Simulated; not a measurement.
# CCs, PBE: a self-consistent calculation at fixed positions

Program: an electronic-structure code (development build), plane waves with its own PAW datasets. The system is an isolated atom, molecule or cluster in a periodic box.

## Input

Lengths are in Å, energies in eV and positions fractional. Keys for the starting density, mixing and convergence are left out.

```yaml
crystal:
  lattice:
    - [13.203021, 0.0, 0.0]
    - [0.0, 13.203021, 0.0]
    - [0.0, 0.0, 13.203021]
  atoms:
    - { symbol: C, position: [0.5, 0.5, 0.371454427], spin: 0.5 }
    - { symbol: Cs, position: [0.5, 0.5, 0.628545573], spin: 0.5 }
kpoints:
  mp_grid: { grid: [1, 1, 1], shift: [0.0, 0.0, 0.0] }
magnetization:
  spin_polarized: true
scf:
  occupations: { method: fermi_dirac, width: 0.0302 }
hamiltonian:
  pseudopotentials: { kind: paw }
  xc: pbe
basis:
  ecutwfc: 420
```

## Result

- Free energy: -5915.3306 eV per cell, -2957.6653 eV per atom (its zero depends on the PAW datasets)
- Energy extrapolated to zero smearing: -5915.3306 eV per cell
- Valence electrons: 13
- k-points at the start of the run: 1
- Spin: collinear
- Total spin moment of the cell: about 3.0 μB

Electrons near each atom are the smooth valence density's integral over a sphere (radii in Å: C 1.06, Cs 1.40). The spheres may overlap, only waves up to 11 Å⁻¹ are summed, and the values aren't ionic charges. The spin moments are the program's own, from other spheres that don't overlap.

| Atom | Electrons | Spin moment, μB |
|---|---|---|
| C 1 | 3.06 | 2.26 |
| Cs 2 | 6.66 | 0.04 |

Long-wave Fourier components of the smooth valence density, as its integral over the cell times exp(-iG·r), in electrons:

| h k l | d, Å | Re | Im |
|---|---|---|---|
| 0 0 1 | 13.203 | -8.56 | 2.41 |
| 0 1 0 | 13.203 | -12.3 | 0.00 |
| 1 0 0 | 13.203 | -12.3 | 0.00 |
| 0 1 1 | 9.336 | 8.14 | -2.29 |
| 0 1 -1 | 9.336 | 8.14 | 2.29 |
| 1 0 1 | 9.336 | 8.14 | -2.29 |
| 1 0 -1 | 9.336 | 8.14 | 2.29 |
| 1 1 0 | 9.336 | 11.7 | 0.00 |
| 1 -1 0 | 9.336 | 11.7 | 0.00 |
| 1 1 1 | 7.623 | -7.74 | 2.16 |
| 1 1 -1 | 7.623 | -7.74 | -2.16 |
| 1 -1 1 | 7.623 | -7.74 | 2.16 |
| 1 -1 -1 | 7.623 | -7.74 | -2.16 |
| 0 0 2 | 6.601 | -0.41 | -2.65 |

This state isn't known to be the ground state.
